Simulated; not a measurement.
# GeBaAg2Se4, r2SCAN: a self-consistent calculation at fixed positions

Program: an electronic-structure code (development build), plane waves with its own PAW datasets. The cell is strained, with displaced atoms. It was generated, and needn't be a real material.

## Input

Lengths are in Å, energies in eV and positions fractional. Keys for the starting density, mixing and convergence are left out.

```yaml
crystal:
  lattice:
    - [-3.485137, 3.604672, 4.099388]
    - [3.521533, -3.613664, 4.138427]
    - [3.515455, 3.643126, -4.107301]
  atoms:
    - { symbol: Ge, position: [0.489739, 0.480986, 0.995912] }
    - { symbol: Ba, position: [0.98792, 0.984159, 0.984465] }
    - { symbol: Ag, position: [0.714317, 0.202193, 0.488752] }
    - { symbol: Ag, position: [0.300935, 0.805939, 0.49994] }
    - { symbol: Se, position: [0.858042, 0.884662, 0.401299] }
    - { symbol: Se, position: [0.475532, 0.481079, 0.619213] }
    - { symbol: Se, position: [0.150911, 0.530938, 0.995908] }
    - { symbol: Se, position: [0.542029, 0.159994, 0.003243] }
kpoints:
  mp_grid: { grid: [4, 4, 4], shift: [0.0, 0.5, 0.0] }
magnetization:
  spin_polarized: false
scf:
  occupations: { method: fermi_dirac }
  lower_state_search: "off"
hamiltonian:
  pseudopotentials: { kind: paw }
  xc: r2scan
basis:
  ecutwfc: 500
```

## Result

- Free energy: -47394.0431 eV per cell, -5924.2554 eV per atom (its zero depends on the PAW datasets)
- Energy extrapolated to zero smearing: -47394.0426 eV per cell
- Valence electrons: 126
- k-points at the start of the run: 32
- Spin: not polarised

Electrons near each atom are the smooth valence density's integral over a sphere (radii in Å: Ge 1.40, Ba 1.40, Ag 1.40, Se 1.40). The spheres may overlap, only waves up to 11 Å⁻¹ are summed, and the values aren't ionic charges.

| Atom | Electrons |
|---|---|
| Ge 1 | 13.22 |
| Ba 2 | 7.30 |
| Ag 3 | 18.08 |
| Ag 4 | 17.97 |
| Se 5 | 15.15 |
| Se 6 | 15.08 |
| Se 7 | 15.17 |
| Se 8 | 15.23 |

Long-wave Fourier components of the smooth valence density, as the integral over the cell of the density times exp(-iG·r), in electrons:

| h k l | d, Å | Re | Im |
|---|---|---|---|
| 0 1 -1 | 5.447 | -25.7 | 0.09 |
| 1 0 0 | 5.435 | -24.7 | 1.21 |
| 0 1 0 | 5.374 | -4.39 | -2.51 |
| 1 0 -1 | 5.327 | -8.16 | -2.22 |
| 0 0 1 | 5.070 | -7.99 | 1.23 |
| 1 -1 0 | 5.027 | -6.99 | 2.85 |
| 1 1 -1 | 4.119 | -31.9 | 7.15 |
| 1 -1 1 | 3.624 | 7.48 | -0.17 |
| 1 -1 -1 | 3.518 | 6.04 | -6.06 |
| 1 1 0 | 3.204 | 37.6 | 36.5 |
| 0 2 -1 | 3.199 | 26.7 | -32.2 |
| 1 1 -2 | 3.189 | 36.4 | 34.5 |
| 2 0 -1 | 3.174 | 32.2 | -38.1 |
| 1 0 1 | 3.011 | 5.98 | -23.2 |

This state isn't known to be the ground state.
